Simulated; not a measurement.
# GdBi4O8I2Lu, PBE: a self-consistent calculation at fixed positions

Program: an electronic-structure code (development build), plane waves with its own PAW datasets. The cell is a stack of two films. It was generated, and needn't be a real material.

## Input

Lengths are in Å, energies in eV and positions fractional. Keys for the starting density, mixing and convergence are left out.

```yaml
crystal:
  lattice:
    - [9.998216, 0.067741, 0.020953]
    - [-0.026575, -3.962766, -0.023815]
    - [0.017878, 0.051799, 8.696097]
  atoms:
    - { symbol: Gd, position: [0.336339, 0.53722, 0.205724] }
    - { symbol: Bi, position: [0.020844, 0.089274, 0.294733] }
    - { symbol: Bi, position: [0.603338, 0.104176, 0.099471] }
    - { symbol: O, position: [0.120993, 0.571544, 0.349639] }
    - { symbol: O, position: [0.189039, 0.079112, 0.10176] }
    - { symbol: O, position: [0.517624, 0.591442, 0.035634] }
    - { symbol: O, position: [0.468244, 0.032519, 0.241541] }
    - { symbol: I, position: [0.730324, 0.506978, 0.413665] }
    - { symbol: I, position: [0.825808, 0.340504, 0.622099] }
    - { symbol: Lu, position: [0.309146, 0.319951, 0.648949] }
    - { symbol: O, position: [0.194387, 0.325009, 0.865659] }
    - { symbol: O, position: [0.183296, 0.798481, 0.606346] }
    - { symbol: O, position: [0.466612, 0.269646, 0.863291] }
    - { symbol: O, position: [0.447079, 0.837775, 0.592795] }
    - { symbol: Bi, position: [0.03903, 0.788376, 0.8558] }
    - { symbol: Bi, position: [0.562541, 0.791074, 0.805364] }
kpoints:
  mp_grid: { grid: [2, 5, 2], shift: [0.0, 0.0, 0.0] }
magnetization:
  spin_polarized: false
scf:
  occupations: { method: fermi_dirac }
  lower_state_search: "off"
hamiltonian:
  pseudopotentials: { kind: paw }
  xc: pbe
basis:
  ecutwfc: 420
```

## Result

- Free energy: -93200.9980 eV per cell, -5825.0624 eV per atom (its zero depends on the PAW datasets)
- Energy extrapolated to zero smearing: -93200.5091 eV per cell
- Valence electrons: 185
- k-points at the start of the run: 12
- Spin: not polarised

Electrons near each atom are the smooth valence density's integral over a sphere (radii in Å: Gd 1.40, Bi 1.40, O 0.95, I 1.40, Lu 1.40). The spheres may overlap, only waves up to 11 Å⁻¹ are summed, and the values aren't ionic charges.

| Atom | Electrons |
|---|---|
| Gd 1 | 15.76 |
| Bi 2 | 12.66 |
| Bi 3 | 13.24 |
| O 4 | 5.55 |
| O 5 | 5.46 |
| O 6 | 5.74 |
| O 7 | 5.79 |
| I 8 | 15.56 |
| I 9 | 15.54 |
| Lu 10 | 22.81 |
| O 11 | 5.50 |
| O 12 | 5.50 |
| O 13 | 5.63 |
| O 14 | 5.56 |
| Bi 15 | 12.50 |
| Bi 16 | 12.89 |

Long-wave Fourier components of the smooth valence density, as its integral over the cell times exp(-iG·r), in electrons:

| h k l | d, Å | Re | Im |
|---|---|---|---|
| 1 0 0 | 9.998 | -20.6 | -22.2 |
| 0 0 1 | 8.696 | -8.51 | 8.65 |
| 1 0 1 | 6.574 | -9.76 | -9.84 |
| 1 0 -1 | 6.548 | -20.1 | -4.36 |
| 2 0 0 | 4.999 | -3.18 | -3.18 |
| 0 0 2 | 4.348 | -25.9 | -17.9 |
| 2 0 1 | 4.341 | 23.3 | -29.3 |
| 2 0 -1 | 4.326 | 41.8 | -18.9 |
| 1 0 2 | 3.993 | -18.5 | 45.1 |
| 1 0 -2 | 3.981 | 18.4 | -1.52 |
| 0 1 0 | 3.962 | -16.3 | -15.4 |
| 1 -1 0 | 3.701 | 9.47 | 1.57 |
| 1 1 0 | 3.667 | 0.67 | 2.42 |
| 0 1 -1 | 3.622 | 17.4 | 12.8 |

This state isn't known to be the ground state.
